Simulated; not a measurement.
# Sn2Lu2Ag2, r2SCAN0: a self-consistent calculation at fixed positions

Program: an electronic-structure code (development build), plane waves with its own PAW datasets. The cell is strained, with displaced atoms. It was generated, and needn't be a real material.

## Input

Lengths are in Å, energies in eV and positions fractional. Keys for the starting density, mixing and convergence are left out.

```yaml
crystal:
  lattice:
    - [4.739415, 0.055857, -0.009126]
    - [-2.321334, 4.05268, -0.033371]
    - [-0.01424, -0.068345, 7.395512]
  atoms:
    - { symbol: Sn, position: [0.337279, 0.670098, 0.273359] }
    - { symbol: Sn, position: [0.676737, 0.320235, 0.779639] }
    - { symbol: Lu, position: [0.990766, 0.988325, 0.000498] }
    - { symbol: Lu, position: [0.003602, 0.994998, 0.505573] }
    - { symbol: Ag, position: [0.329862, 0.665596, 0.686426] }
    - { symbol: Ag, position: [0.661814, 0.331492, 0.183912] }
kpoints:
  mp_grid: { grid: [3, 3, 1], shift: [0, 0, 0] }
magnetization:
  spin_polarized: false
scf:
  occupations: { method: fermi_dirac }
hamiltonian:
  pseudopotentials: { kind: paw }
  xc: r2scan0
basis:
  ecutwfc: 500
```

## Result

The hybrid ran on the mesh above. Its free energy and density were then corrected to a 4×5×3 mesh, by adding the change that an r2SCAN run showed between the two meshes.

- Free energy: -56765.4315 eV per cell, -9460.9053 eV per atom (its zero depends on the PAW datasets)
- Valence electrons: 116
- k-points at the start of the run: 5
- Spin: not polarised

Electrons near each atom are the smooth valence density's integral over a sphere (radii in Å: Sn 1.40, Lu 1.40, Ag 1.40). The spheres may overlap, only waves up to 11 Å⁻¹ are summed, and the values aren't ionic charges.

| Atom | Electrons |
|---|---|
| Sn 1 | 12.36 |
| Sn 2 | 12.38 |
| Lu 3 | 22.71 |
| Lu 4 | 22.70 |
| Ag 5 | 18.22 |
| Ag 6 | 18.22 |

Long-wave Fourier components of the smooth valence density, as the integral over the cell of the density times exp(-iG·r), in electrons:

| h k l | d, Å | Re | Im |
|---|---|---|---|
| 0 0 1 | 7.394 | 0.76 | 0.76 |
| 1 0 0 | 4.140 | 14.6 | 0.75 |
| 0 1 0 | 4.079 | 15.2 | 1.66 |
| 1 -1 0 | 4.056 | 13.1 | -0.78 |
| 0 0 2 | 3.697 | 0.06 | -16.2 |
| 1 0 -1 | 3.632 | -6.69 | 12.2 |
| 0 1 -1 | 3.600 | 5.95 | -12.7 |
| 1 0 1 | 3.593 | 5.85 | 15.9 |
| 1 -1 1 | 3.566 | -7.46 | -12.5 |
| 1 -1 -1 | 3.547 | 6.88 | -10.6 |
| 0 1 1 | 3.544 | -6.18 | -10.8 |
| 1 0 -2 | 2.775 | 48.3 | -4.18 |
| 0 1 -2 | 2.765 | 46.7 | -3.53 |
| 1 -1 2 | 2.741 | 48.0 | 2.52 |

This state isn't known to be the ground state.
